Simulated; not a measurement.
# Dy2F2O2, a composed functional: a self-consistent calculation at fixed positions

Program: an electronic-structure code (development build), plane waves with its own PAW datasets. The cell is a known structure type with other elements put in, at an estimated volume. It was generated, and needn't be a real material.

## Input

Lengths are in Å, energies in eV and positions fractional. Keys for the starting density, mixing and convergence are left out.

```yaml
crystal:
  lattice:
    - [3.59841204, 0.0, 0.0]
    - [0.0, 3.59841204, 0.0]
    - [0.0, 0.0, 5.9724431]
  atoms:
    - { symbol: Dy, position: [0.0, 0.5, 0.2077] }
    - { symbol: Dy, position: [0.5, 0.0, 0.7923] }
    - { symbol: F, position: [0.0, 0.5, 0.6524] }
    - { symbol: F, position: [0.5, 0.0, 0.3476] }
    - { symbol: O, position: [0.0, 0.0, 0.0] }
    - { symbol: O, position: [0.5, 0.5, 0.0] }
kpoints:
  mp_grid: { grid: [5, 5, 3], shift: [0.5, 0.5, 0.0] }
magnetization:
  spin_polarized: false
scf:
  occupations: { method: fermi_dirac }
  lower_state_search: "off"
hamiltonian:
  pseudopotentials: { kind: paw }
  xc: { exchange: { slater: 0.16, rpw86: 0.84 }, correlation: lyp }
basis:
  ecutwfc: 420
```

## Result

- Free energy: -23975.2065 eV per cell, -3995.8677 eV per atom (its zero depends on the PAW datasets)
- Energy extrapolated to zero smearing: -23974.6772 eV per cell
- Valence electrons: 66
- k-points at the start of the run: 12
- Spin: not polarised

Electrons near each atom are the smooth valence density's integral over a sphere (radii in Å: Dy 1.40, F 0.96, O 0.95). The spheres may overlap, only waves up to 11 Å⁻¹ are summed, and the values aren't ionic charges.

| Atom | Electrons |
|---|---|
| Dy 1 | 18.05 |
| Dy 2 | 18.05 |
| F 3 | 6.68 |
| F 4 | 6.68 |
| O 5 | 5.80 |
| O 6 | 5.80 |

Long-wave Fourier components of the smooth valence density, as the integral over the cell of the density times exp(-iG·r), in electrons:

| h k l | d, Å | Re | Im |
|---|---|---|---|
| 0 0 1 | 5.972 | 12.9 | 0.00 |
| 0 1 1 | 3.082 | 0.00 | 15.7 |
| 0 1 -1 | 3.082 | 0.00 | -15.7 |
| 1 0 1 | 3.082 | 0.00 | -15.7 |
| 1 0 -1 | 3.082 | 0.00 | 15.7 |
| 0 0 2 | 2.986 | -16.3 | 0.00 |
| 1 1 0 | 2.545 | -24.1 | 0.00 |
| 1 -1 0 | 2.545 | -24.1 | 0.00 |
| 1 1 1 | 2.341 | 7.53 | 0.00 |
| 1 1 -1 | 2.341 | 7.53 | 0.00 |
| 1 -1 1 | 2.341 | 7.53 | 0.00 |
| 1 -1 -1 | 2.341 | 7.53 | 0.00 |
| 0 1 2 | 2.298 | 0.00 | 18.8 |
| 0 1 -2 | 2.298 | 0.00 | -18.8 |

A later search on this cell and these settings reached a state 3.5 meV per atom lower, so the state above isn't the ground state. Spin polarisation was switched off, and a magnetic state may lie much lower.
